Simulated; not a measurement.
# Tl2Br2, r2SCAN: a self-consistent calculation at fixed positions

Program: an electronic-structure code (development build), plane waves with its own PAW datasets. The cell is strained, with displaced atoms. It was generated, and needn't be a real material.

## Input

Lengths are in Å, energies in eV and positions fractional. Keys for the starting density, mixing and convergence are left out.

```yaml
crystal:
  lattice:
    - [7.984899, 0.154542, 0.110524]
    - [0.077271, 4.139259, -0.036066]
    - [0.055262, -0.036066, 3.841976]
  atoms:
    - { symbol: Tl, position: [0.959306, 0.99316, 0.942415] }
    - { symbol: Tl, position: [0.468301, 0.999216, 0.96294] }
    - { symbol: Br, position: [0.285222, 0.470832, 0.529594] }
    - { symbol: Br, position: [0.71418, 0.434102, 0.525465] }
kpoints:
  mp_grid: { grid: [3, 4, 5], shift: [0.5, 0.5, 0.5] }
magnetization:
  spin_polarized: false
scf:
  occupations: { method: gaussian, width: 0.0796 }
  lower_state_search: "off"
hamiltonian:
  pseudopotentials: { kind: paw }
  xc: r2scan
basis:
  ecutwfc: 500
```

## Result

- Free energy: -28506.3770 eV per cell, -7126.5942 eV per atom (its zero depends on the PAW datasets)
- Energy extrapolated to zero smearing: -28506.3770 eV per cell
- Valence electrons: 40
- k-points at the start of the run: 30
- Spin: not polarised

Electrons near each atom are the smooth valence density's integral over a sphere (radii in Å: Tl 1.40, Br 1.40). The spheres may overlap, only waves up to 11 Å⁻¹ are summed, and the values aren't ionic charges.

| Atom | Electrons |
|---|---|
| Tl 1 | 11.11 |
| Tl 2 | 11.19 |
| Br 3 | 6.09 |
| Br 4 | 6.08 |

Long-wave Fourier components of the smooth valence density, as the integral over the cell of the density times exp(-iG·r), in electrons:

| h k l | d, Å | Re | Im |
|---|---|---|---|
| 1 0 0 | 7.978 | -2.97 | 0.62 |
| 0 1 0 | 4.136 | 9.46 | -2.16 |
| 2 0 0 | 3.989 | 7.96 | 7.65 |
| 0 0 1 | 3.840 | 8.19 | 6.41 |
| 1 1 0 | 3.731 | 2.30 | 1.55 |
| 1 -1 0 | 3.616 | 0.69 | -0.07 |
| 1 0 1 | 3.500 | 0.91 | 0.99 |
| 1 0 -1 | 3.422 | 1.37 | -0.32 |
| 2 1 0 | 2.928 | 16.5 | 7.61 |
| 0 1 -1 | 2.841 | 17.2 | -1.11 |
| 2 -1 0 | 2.818 | 16.4 | 3.92 |
| 2 0 1 | 2.807 | 13.9 | 7.91 |
| 0 1 1 | 2.788 | 17.0 | 4.65 |
| 2 0 -1 | 2.728 | 16.6 | 2.70 |

This state isn't known to be the ground state.
